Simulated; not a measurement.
# Pt6Li7Sb, r2SCAN: a self-consistent calculation at fixed positions

Program: an electronic-structure code (development build), plane waves with its own PAW datasets. The cell is a known structure type with other elements put in, at an estimated volume. It was generated, and needn't be a real material.

## Input

Lengths are in Å, energies in eV and positions fractional. Keys for the starting density, mixing and convergence are left out.

```yaml
crystal:
  lattice:
    - [5.922407, 0.0, 0.0]
    - [-2.961204, 5.128961, 0.0]
    - [0.0, -3.419303, 5.521577]
  atoms:
    - { symbol: Pt, position: [0.402, 0.194, 0.246] }
    - { symbol: Pt, position: [0.052, 0.454, 0.246] }
    - { symbol: Pt, position: [0.792, 0.844, 0.246] }
    - { symbol: Li, position: [0.44, 0.58, 0.33] }
    - { symbol: Li, position: [0.75, 0.19, 0.33] }
    - { symbol: Li, position: [0.14, 0.89, 0.33] }
    - { symbol: Pt, position: [0.888, 0.516, 0.754] }
    - { symbol: Pt, position: [0.238, 0.126, 0.754] }
    - { symbol: Pt, position: [0.628, 0.866, 0.754] }
    - { symbol: Li, position: [0.53, 0.45, 0.67] }
    - { symbol: Li, position: [0.22, 0.75, 0.67] }
    - { symbol: Li, position: [0.92, 0.14, 0.67] }
    - { symbol: Li, position: [0.67, 0.34, 0.01] }
    - { symbol: Sb, position: [0.0, 0.0, 0.0] }
kpoints:
  mp_grid: { grid: [4, 4, 3], shift: [0.0, 0.0, 0.5] }
magnetization:
  spin_polarized: false
scf:
  occupations: { method: fermi_dirac, width: 0.0359 }
  lower_state_search: "off"
hamiltonian:
  pseudopotentials: { kind: paw }
  xc: r2scan
basis:
  ecutwfc: 500
```

## Result

- Free energy: -83140.8361 eV per cell, -5938.6312 eV per atom (its zero depends on the PAW datasets)
- Energy extrapolated to zero smearing: -83140.8284 eV per cell
- Valence electrons: 144
- k-points at the start of the run: 26
- Spin: not polarised

Electrons near each atom are the smooth valence density's integral over a sphere (radii in Å: Pt 1.40, Li 1.40, Sb 1.40). The spheres may overlap, only waves up to 11 Å⁻¹ are summed, and the values aren't ionic charges.

| Atom | Electrons |
|---|---|
| Pt 1 | 17.54 |
| Pt 2 | 17.54 |
| Pt 3 | 17.54 |
| Li 4 | 5.53 |
| Li 5 | 5.53 |
| Li 6 | 5.53 |
| Pt 7 | 17.53 |
| Pt 8 | 17.53 |
| Pt 9 | 17.53 |
| Li 10 | 5.54 |
| Li 11 | 5.54 |
| Li 12 | 5.54 |
| Li 13 | 4.10 |
| Sb 14 | 15.04 |

Long-wave Fourier components of the smooth valence density, as its integral over the cell times exp(-iG·r), in electrons:

| h k l | d, Å | Re | Im |
|---|---|---|---|
| 0 0 1 | 5.522 | 9.97 | -0.15 |
| 1 0 0 | 4.899 | 18.2 | 7.49 |
| 0 1 -1 | 4.899 | 18.2 | -7.48 |
| 1 -1 0 | 4.899 | 18.2 | -7.48 |
| 1 0 -1 | 4.361 | 14.4 | 5.33 |
| 1 -1 1 | 4.361 | 14.4 | -5.33 |
| 0 1 0 | 4.361 | 14.4 | -5.33 |
| 0 1 -2 | 3.222 | 5.45 | -0.10 |
| 1 0 1 | 3.222 | 5.46 | 0.10 |
| 1 -1 -1 | 3.222 | 5.46 | -0.10 |
| 2 -1 0 | 2.961 | -25.6 | 0.01 |
| 1 1 -1 | 2.961 | -25.6 | -0.01 |
| 1 -2 1 | 2.961 | -25.5 | -0.01 |
| 1 -1 2 | 2.783 | 2.24 | 1.86 |

This state isn't known to be the ground state.
